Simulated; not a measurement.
# GdAl2B2, r2SCAN: a self-consistent calculation at fixed positions

Program: an electronic-structure code (development build), plane waves with its own PAW datasets. The cell is a known structure type with other elements put in, at an estimated volume. It was generated, and needn't be a real material.

## Input

Lengths are in Å, energies in eV and positions fractional. Keys for the starting density, mixing and convergence are left out.

```yaml
crystal:
  lattice:
    - [1.931627, 3.345675, 0.0]
    - [-1.931627, 3.345675, 0.0]
    - [0.0, 0.0, 6.12649]
  atoms:
    - { symbol: Gd, position: [0.0, 0.0, 0.0] }
    - { symbol: Al, position: [0.3333, 0.3334, 0.6432] }
    - { symbol: Al, position: [0.6667, 0.6666, 0.3568] }
    - { symbol: B, position: [0.3333, 0.3334, 0.2617] }
    - { symbol: B, position: [0.6667, 0.6666, 0.7383] }
kpoints:
  mp_grid: { grid: [5, 5, 3], shift: [0.0, 0.0, 0.0] }
magnetization:
  spin_polarized: false
scf:
  occupations: { method: cold, width: 0.1066 }
hamiltonian:
  pseudopotentials: { kind: paw }
  xc: r2scan
basis:
  ecutwfc: 500
```

## Result

- Free energy: -10732.9564 eV per cell, -2146.5913 eV per atom (its zero depends on the PAW datasets)
- Energy extrapolated to zero smearing: -10732.9595 eV per cell
- Valence electrons: 30
- k-points at the start of the run: 38 (the crystal's symmetry wasn't imposed)
- Spin: not polarised

Electrons near each atom are the smooth valence density's integral over a sphere (radii in Å: Gd 1.40, Al 1.40, B 1.15). The spheres may overlap, only waves up to 11 Å⁻¹ are summed, and the values aren't ionic charges.

| Atom | Electrons |
|---|---|
| Gd 1 | 15.89 |
| Al 2 | 2.27 |
| Al 3 | 2.27 |
| B 4 | 2.72 |
| B 5 | 2.72 |

Long-wave Fourier components of the smooth valence density, as its integral over the cell times exp(-iG·r), in electrons:

| h k l | d, Å | Re | Im |
|---|---|---|---|
| 0 0 1 | 6.127 | 12.6 | 0.00 |
| 0 1 0 | 3.346 | 8.99 | 0.00 |
| 1 0 0 | 3.346 | 9.00 | 0.00 |
| 1 1 0 | 3.346 | 8.99 | 0.00 |
| 0 0 2 | 3.063 | 7.46 | 0.00 |
| 0 1 1 | 2.936 | 8.88 | 0.00 |
| 0 1 -1 | 2.936 | 12.5 | 0.00 |
| 1 0 1 | 2.936 | 8.88 | 0.00 |
| 1 0 -1 | 2.936 | 12.5 | 0.00 |
| 1 1 1 | 2.936 | 12.5 | 0.00 |
| 1 1 -1 | 2.936 | 8.88 | 0.00 |
| 0 1 2 | 2.259 | 8.74 | 0.00 |
| 0 1 -2 | 2.259 | 8.38 | 0.00 |
| 1 0 2 | 2.259 | 8.74 | 0.00 |

This state isn't known to be the ground state.
